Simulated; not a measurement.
# Na2Be2H6, a composed functional: a self-consistent calculation at fixed positions

Program: an electronic-structure code (development build), plane waves with its own PAW datasets. The cell is a slab in vacuum. It was generated, and needn't be a real material.

## Input

Lengths are in Å, energies in eV and positions fractional. Keys for the starting density, mixing and convergence are left out.

```yaml
crystal:
  lattice:
    - [3.334586, 0.0, 0.0]
    - [0.021881, -3.324355, 0.0]
    - [0.0, 0.0, 16.079965]
  atoms:
    - { symbol: Na, position: [0.486735, 0.471216, 0.153563] }
    - { symbol: Na, position: [0.458593, 0.462486, 0.356914] }
    - { symbol: Be, position: [0.997819, 0.999248, 0.052016] }
    - { symbol: Be, position: [0.977969, 0.955001, 0.256907] }
    - { symbol: H, position: [0.001699, 0.489761, 0.050614] }
    - { symbol: H, position: [0.986145, 0.451967, 0.257125] }
    - { symbol: H, position: [0.500703, 0.997293, 0.051639] }
    - { symbol: H, position: [0.470008, 0.982421, 0.254396] }
    - { symbol: H, position: [0.00976, 0.980366, 0.151309] }
    - { symbol: H, position: [0.964197, 0.958548, 0.359096] }
kpoints:
  mp_grid: { grid: [5, 5, 1], shift: [0.5, 0.0, 0.0] }
magnetization:
  spin_polarized: false
scf:
  occupations: { method: fermi_dirac }
  lower_state_search: "off"
hamiltonian:
  pseudopotentials: { kind: paw }
  xc:
    exchange: { pbe: { weight: 1.0, kappa: 0.753, mu: 0.2289 } }
    correlation: pbe
basis:
  ecutwfc: 420
```

## Result

- Free energy: -3255.3426 eV per cell, -325.5343 eV per atom (its zero depends on the PAW datasets)
- Energy extrapolated to zero smearing: -3255.3424 eV per cell
- Valence electrons: 28
- k-points at the start of the run: 13
- Spin: not polarised

Electrons near each atom are the smooth valence density's integral over a sphere (radii in Å: Na 1.40, Be 1.31, H 0.66). The spheres may overlap, only waves up to 11 Å⁻¹ are summed, and the values aren't ionic charges.

| Atom | Electrons |
|---|---|
| Na 1 | 8.44 |
| Na 2 | 8.34 |
| Be 3 | 1.88 |
| Be 4 | 2.10 |
| H 5 | 0.68 |
| H 6 | 0.71 |
| H 7 | 0.68 |
| H 8 | 0.70 |
| H 9 | 0.70 |
| H 10 | 0.66 |

Long-wave Fourier components of the smooth valence density, as its integral over the cell times exp(-iG·r), in electrons:

| h k l | d, Å | Re | Im |
|---|---|---|---|
| 0 0 1 | 16.080 | 3.08 | -20.9 |
| 0 0 2 | 8.040 | -6.17 | -1.54 |
| 0 0 3 | 5.360 | 1.66 | -5.51 |
| 0 0 4 | 4.020 | -10.4 | -1.32 |
| 1 0 0 | 3.334 | -10.7 | -2.20 |
| 0 1 0 | 3.324 | -10.7 | -2.54 |
| 1 0 1 | 3.265 | -1.16 | 9.32 |
| 1 0 -1 | 3.265 | 2.33 | -8.08 |
| 0 1 1 | 3.256 | -1.32 | 8.81 |
| 0 1 -1 | 3.256 | 2.69 | -8.50 |
| 0 0 5 | 3.216 | 1.90 | 10.7 |
| 1 0 2 | 3.080 | 4.18 | 0.34 |
| 1 0 -2 | 3.080 | 2.31 | 0.83 |
| 0 1 2 | 3.072 | 3.46 | 0.22 |

This state isn't known to be the ground state.
